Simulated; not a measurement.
# PbO3ZrSe, a composed functional: a self-consistent calculation at fixed positions

Program: an electronic-structure code (development build), plane waves with its own PAW datasets. The cell is a crystal's, with a point defect. It was generated, and needn't be a real material.

## Input

Lengths are in Å, energies in eV and positions fractional. Keys for the starting density, mixing and convergence are left out.

```yaml
crystal:
  lattice:
    - [3.209972, 3.229309, -0.114984]
    - [3.220302, -3.239626, 0.030084]
    - [0.059589, 0.101698, -4.591775]
  atoms:
    - { symbol: Pb, position: [0.993582, 0.021452, 0.014552] }
    - { symbol: O, position: [0.508305, 0.051327, 0.535716] }
    - { symbol: O, position: [0.952981, 0.49202, 0.47536] }
    - { symbol: O, position: [0.486363, 0.531702, 0.020759] }
    - { symbol: Zr, position: [0.446101, 0.500417, 0.528368] }
    - { symbol: Se, position: [0.488732, 0.138756, 0.888111] }
kpoints:
  mp_grid: { grid: [2, 2, 2], shift: [0, 0, 0] }
magnetization:
  spin_polarized: false
scf:
  occupations: { method: fermi_dirac }
hamiltonian:
  pseudopotentials: { kind: paw }
  xc: { preset: r2scan0, exx: 0.225 }
basis:
  ecutwfc: 500
```

## Result

The hybrid ran on the mesh above. Its free energy and density were then corrected to a 4×4×4 mesh, by adding the change that an r2SCAN run showed between the two meshes.

- Free energy: -23290.6387 eV per cell, -3881.7731 eV per atom (its zero depends on the PAW datasets)
- Valence electrons: 60
- k-points at the start of the run: 8
- Spin: not polarised

Electrons near each atom are the smooth valence density's integral over a sphere (radii in Å: Pb 1.40, O 0.95, Zr 1.40, Se 1.40). The spheres may overlap, only waves up to 11 Å⁻¹ are summed, and the values aren't ionic charges.

| Atom | Electrons |
|---|---|
| Pb 1 | 12.15 |
| O 2 | 5.93 |
| O 3 | 5.58 |
| O 4 | 5.73 |
| Zr 5 | 10.02 |
| Se 6 | 16.74 |

Long-wave Fourier components of the smooth valence density, as its integral over the cell times exp(-iG·r), in electrons:

| h k l | d, Å | Re | Im |
|---|---|---|---|
| 0 0 1 | 4.587 | 6.93 | 8.66 |
| 0 1 0 | 4.567 | 4.68 | -12.4 |
| 1 0 0 | 4.549 | -16.1 | -1.83 |
| 1 0 1 | 3.314 | 1.79 | -10.6 |
| 0 1 -1 | 3.258 | 9.31 | -10.1 |
| 1 -1 0 | 3.232 | 2.60 | -6.79 |
| 0 1 1 | 3.216 | 21.6 | 0.08 |
| 1 1 0 | 3.214 | 1.80 | 9.04 |
| 1 0 -1 | 3.152 | -0.58 | 9.79 |
| 1 -1 1 | 2.699 | 14.5 | -7.74 |
| 1 1 1 | 2.666 | 2.53 | -2.40 |
| 1 1 -1 | 2.600 | 13.5 | 7.54 |
| 1 -1 -1 | 2.588 | 3.59 | 0.74 |
| 0 0 2 | 2.294 | 20.8 | 5.06 |

This state isn't known to be the ground state.
